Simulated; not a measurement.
# HgGeAg2S4, a composed functional: a self-consistent calculation at fixed positions

Program: an electronic-structure code (development build), plane waves with its own PAW datasets. The cell is a known structure type with other elements put in, at an estimated volume. It was generated, and needn't be a real material.

## Input

Lengths are in Å, energies in eV and positions fractional. Keys for the starting density, mixing and convergence are left out.

```yaml
crystal:
  lattice:
    - [0.0, 5.600718, 0.0]
    - [5.600718, 0.0, 0.0]
    - [2.800359, 2.800359, -5.450356]
  atoms:
    - { symbol: Hg, position: [0.0, 0.0, 0.0] }
    - { symbol: Ge, position: [0.5, 0.5, 0.0] }
    - { symbol: Ag, position: [0.25, 0.75, 0.5] }
    - { symbol: Ag, position: [0.75, 0.25, 0.5] }
    - { symbol: S, position: [0.60342, 0.60342, 0.27356] }
    - { symbol: S, position: [0.39658, 0.87698, 0.72644] }
    - { symbol: S, position: [0.12302, 0.12302, 0.27356] }
    - { symbol: S, position: [0.87698, 0.39658, 0.72644] }
kpoints:
  mp_grid: { grid: [2, 2, 2], shift: [0, 0, 0] }
magnetization:
  spin_polarized: false
scf:
  occupations: { method: cold, width: 0.1384 }
hamiltonian:
  pseudopotentials: { kind: paw }
  xc:
    exchange: pbe
    correlation: pbe
    exx: { coeff: 0.407, omega: 0.33 }
basis:
  ecutwfc: 420
```

## Result

The hybrid ran on the mesh above. Its free energy and density were then corrected to a 4×4×4 mesh, by adding the change that a PBE run showed between the two meshes.

- Free energy: -36918.7593 eV per cell, -4614.8449 eV per atom (its zero depends on the PAW datasets)
- Valence electrons: 96
- k-points at the start of the run: 4
- Spin: not polarised

Electrons near each atom are the smooth valence density's integral over a sphere (radii in Å: Hg 1.40, Ge 1.40, Ag 1.40, S 1.32). The spheres may overlap, only waves up to 11 Å⁻¹ are summed, and the values aren't ionic charges.

| Atom | Electrons |
|---|---|
| Hg 1 | 18.61 |
| Ge 2 | 12.71 |
| Ag 3 | 18.51 |
| Ag 4 | 18.51 |
| S 5 | 5.50 |
| S 6 | 5.50 |
| S 7 | 5.50 |
| S 8 | 5.50 |

Long-wave Fourier components of the smooth valence density, as its integral over the cell times exp(-iG·r), in electrons:

| h k l | d, Å | Re | Im |
|---|---|---|---|
| 0 0 1 | 5.450 | -6.81 | 0.00 |
| 0 1 0 | 4.982 | 4.06 | 0.00 |
| 0 1 1 | 4.982 | 4.06 | 0.00 |
| 1 0 0 | 4.982 | 4.06 | 0.00 |
| 1 0 1 | 4.982 | 4.06 | 0.00 |
| 1 1 1 | 3.960 | -4.02 | 0.00 |
| 1 -1 0 | 3.960 | -4.02 | 0.00 |
| 1 1 0 | 3.204 | 49.5 | -11.5 |
| 1 1 2 | 3.204 | 49.5 | 11.5 |
| 1 -1 1 | 3.204 | 49.5 | -11.5 |
| 1 -1 -1 | 3.204 | 49.5 | 11.5 |
| 0 1 2 | 3.048 | 3.74 | 0.00 |
| 0 1 -1 | 3.048 | 3.74 | 0.00 |
| 1 0 2 | 3.048 | 3.74 | 0.00 |

This state isn't known to be the ground state.
